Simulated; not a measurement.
# Te2AgSb, a composed functional: a self-consistent calculation at fixed positions

Program: an electronic-structure code (development build), plane waves with its own PAW datasets. The cell is strained, with displaced atoms. It was generated, and needn't be a real material.

## Input

Lengths are in Å, energies in eV and positions fractional. Keys for the starting density, mixing and convergence are left out.

```yaml
crystal:
  lattice:
    - [4.280241, -0.002122, -0.016176]
    - [-2.141958, 3.816135, 0.031372]
    - [-2.167149, 1.316659, 7.120661]
  atoms:
    - { symbol: Te, position: [0.218062, 0.680859, 0.734918] }
    - { symbol: Te, position: [0.812428, 0.306363, 0.210037] }
    - { symbol: Ag, position: [0.351305, 0.463722, 0.497552] }
    - { symbol: Sb, position: [0.056185, 0.077918, 0.011951] }
kpoints:
  mp_grid: { grid: [5, 5, 3], shift: [0.5, 0.0, 0.5] }
magnetization:
  spin_polarized: false
scf:
  occupations: { method: fermi_dirac }
  lower_state_search: "off"
hamiltonian:
  pseudopotentials: { kind: paw }
  xc: { exchange: { rpbe: 0.14, rpw86: 0.86 }, correlation: vwn5 }
basis:
  ecutwfc: 420
```

## Result

- Free energy: -28442.7532 eV per cell, -7110.6883 eV per atom (its zero depends on the PAW datasets)
- Energy extrapolated to zero smearing: -28442.7468 eV per cell
- Valence electrons: 66
- k-points at the start of the run: 38
- Spin: not polarised

Electrons near each atom are the smooth valence density's integral over a sphere (radii in Å: Te 1.40, Ag 1.40, Sb 1.40). The spheres may overlap, only waves up to 11 Å⁻¹ are summed, and the values aren't ionic charges.

| Atom | Electrons |
|---|---|
| Te 1 | 14.23 |
| Te 2 | 14.29 |
| Ag 3 | 18.09 |
| Sb 4 | 13.13 |

Long-wave Fourier components of the smooth valence density, as the integral over the cell of the density times exp(-iG·r), in electrons:

| h k l | d, Å | Re | Im |
|---|---|---|---|
| 0 0 1 | 7.104 | -2.05 | -0.81 |
| 0 1 0 | 3.747 | -13.5 | -8.39 |
| 1 -1 -1 | 3.686 | -0.62 | -7.23 |
| 1 0 0 | 3.675 | 7.53 | -15.7 |
| 0 1 1 | 3.606 | 2.10 | -6.38 |
| 0 0 2 | 3.552 | 3.97 | -8.26 |
| 1 0 -1 | 3.522 | -1.11 | 13.7 |
| 1 -1 0 | 3.510 | -0.57 | 13.3 |
| 0 1 -1 | 3.084 | 37.9 | -3.14 |
| 1 -1 -2 | 3.076 | 35.8 | 1.72 |
| 1 0 1 | 3.056 | 34.3 | 8.14 |
| 0 1 2 | 2.860 | -1.08 | -6.57 |
| 1 0 -2 | 2.808 | -6.25 | -7.85 |
| 1 -1 1 | 2.792 | -3.74 | -7.56 |

This state isn't known to be the ground state.
